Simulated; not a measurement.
# CCd, a composed functional: a self-consistent calculation at fixed positions

Program: an electronic-structure code (development build), plane waves with its own PAW datasets. The cell is a known structure type with other elements put in, at an estimated volume. It was generated, and needn't be a real material.

## Input

Lengths are in Å, energies in eV and positions fractional. Keys for the starting density, mixing and convergence are left out.

```yaml
crystal:
  lattice:
    - [0.0, 2.521804, 2.521804]
    - [2.521804, 0.0, 2.521804]
    - [2.521804, 2.521804, 0.0]
  atoms:
    - { symbol: C, position: [0.25, 0.25, 0.25] }
    - { symbol: Cd, position: [0.0, 0.0, 0.0] }
kpoints:
  mp_grid: { grid: [4, 4, 4], shift: [0, 0, 0] }
magnetization:
  spin_polarized: false
scf:
  occupations: { method: fermi_dirac, width: 0.0145 }
hamiltonian:
  pseudopotentials: { kind: paw }
  xc:
    exchange: pbe
    correlation: pbe
    exx: [{ coeff: 0.208, omega: 1.167 }, { coeff: 0.127 }]
basis:
  ecutwfc: 420
```

## Result

The hybrid ran on the mesh above. Its free energy and density were then corrected to a 6×6×6 mesh, by adding the change that a PBE run showed between the two meshes.

- Free energy: -8503.3190 eV per cell, -4251.6595 eV per atom (its zero depends on the PAW datasets)
- Valence electrons: 24
- k-points at the start of the run: 8
- Spin: not polarised

Electrons near each atom are the smooth valence density's integral over a sphere (radii in Å: C 1.06, Cd 1.40). The spheres may overlap, only waves up to 11 Å⁻¹ are summed, and the values aren't ionic charges.

| Atom | Electrons |
|---|---|
| C 1 | 3.51 |
| Cd 2 | 19.08 |

Long-wave Fourier components of the smooth valence density, as its integral over the cell times exp(-iG·r), in electrons:

| h k l | d, Å | Re | Im |
|---|---|---|---|
| 0 0 1 | 2.912 | 13.1 | -2.23 |
| 0 1 0 | 2.912 | 13.1 | -2.23 |
| 1 0 0 | 2.912 | 13.1 | -2.23 |
| 1 1 1 | 2.912 | 13.1 | 2.23 |
| 0 1 1 | 2.522 | 9.98 | 0.00 |
| 1 0 1 | 2.522 | 9.98 | 0.00 |
| 1 1 0 | 2.522 | 9.98 | 0.00 |
| 0 1 -1 | 1.783 | 8.69 | 0.00 |
| 1 0 -1 | 1.783 | 8.69 | 0.00 |
| 1 1 2 | 1.783 | 8.69 | 0.00 |
| 1 2 1 | 1.783 | 8.69 | 0.00 |
| 1 -1 0 | 1.783 | 8.69 | 0.00 |
| 2 1 1 | 1.783 | 8.69 | 0.00 |
| 0 1 2 | 1.521 | 6.00 | 0.42 |

This state isn't known to be the ground state.
